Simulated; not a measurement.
# Cs2I2Bi2F2, Hartree-Fock: a self-consistent calculation at fixed positions

Program: an electronic-structure code (development build), plane waves with its own PAW datasets. The cell is a known structure type with other elements put in, then strained and with its atoms displaced. It was generated, and needn't be a real material.

## Input

Lengths are in Å, energies in eV and positions fractional. Keys for the starting density, mixing and convergence are left out.

```yaml
crystal:
  lattice:
    - [4.76087, -0.043325, 0.053334]
    - [2.450659, -7.479623, 0.173582]
    - [-0.084324, 0.143306, -7.42288]
  atoms:
    - { symbol: Cs, position: [0.396318, 0.20902, 0.27453] }
    - { symbol: Cs, position: [0.646379, 0.797514, 0.735622] }
    - { symbol: I, position: [0.309416, 0.42727, 0.742623] }
    - { symbol: I, position: [0.661618, 0.617515, 0.236705] }
    - { symbol: Bi, position: [0.922863, 0.246801, 0.784214] }
    - { symbol: Bi, position: [0.08066, 0.746439, 0.25537] }
    - { symbol: F, position: [0.016794, 0.986071, 0.476497] }
    - { symbol: F, position: [0.020497, 0.013436, 0.999537] }
kpoints:
  mp_grid: { grid: [2, 1, 1], shift: [0, 0, 0] }
magnetization:
  spin_polarized: false
scf:
  occupations: { method: gaussian, width: 0.0427 }
hamiltonian:
  pseudopotentials: { kind: paw }
  xc: hf
basis:
  ecutwfc: 420
```

## Result

The hybrid ran on the mesh above. Its free energy and density were then corrected to a 4×3×3 mesh, by adding the change that a PBE run showed between the two meshes.

- Free energy: -52230.5644 eV per cell, -6528.8206 eV per atom (its zero depends on the PAW datasets)
- Valence electrons: 96
- k-points at the start of the run: 2
- Spin: not polarised

Electrons near each atom are the smooth valence density's integral over a sphere (radii in Å: Cs 1.40, I 1.40, Bi 1.40, F 0.96). The spheres may overlap, only waves up to 11 Å⁻¹ are summed, and the values aren't ionic charges.

| Atom | Electrons |
|---|---|
| Cs 1 | 6.66 |
| Cs 2 | 6.67 |
| I 3 | 15.24 |
| I 4 | 15.36 |
| Bi 5 | 12.78 |
| Bi 6 | 12.97 |
| F 7 | 6.79 |
| F 8 | 6.79 |

Long-wave Fourier components of the smooth valence density, as its integral over the cell times exp(-iG·r), in electrons:

| h k l | d, Å | Re | Im |
|---|---|---|---|
| 0 1 0 | 7.453 | -7.61 | 3.55 |
| 0 0 1 | 7.417 | 1.23 | -1.25 |
| 0 1 -1 | 5.362 | -28.3 | -0.10 |
| 0 1 1 | 5.159 | 26.8 | -4.98 |
| 1 1 0 | 4.558 | 10.8 | 0.23 |
| 1 0 0 | 4.511 | 13.3 | -1.84 |
| 1 1 -1 | 3.941 | 4.07 | -5.02 |
| 1 0 -1 | 3.870 | -3.93 | 0.91 |
| 1 0 1 | 3.838 | 8.13 | 4.42 |
| 1 1 1 | 3.827 | -1.02 | -5.61 |
| 0 2 0 | 3.726 | -5.78 | -2.88 |
| 0 0 2 | 3.709 | -37.3 | 3.86 |
| 1 2 0 | 3.468 | 12.3 | -5.05 |
| 1 -1 0 | 3.407 | 25.9 | 2.92 |

This state isn't known to be the ground state.
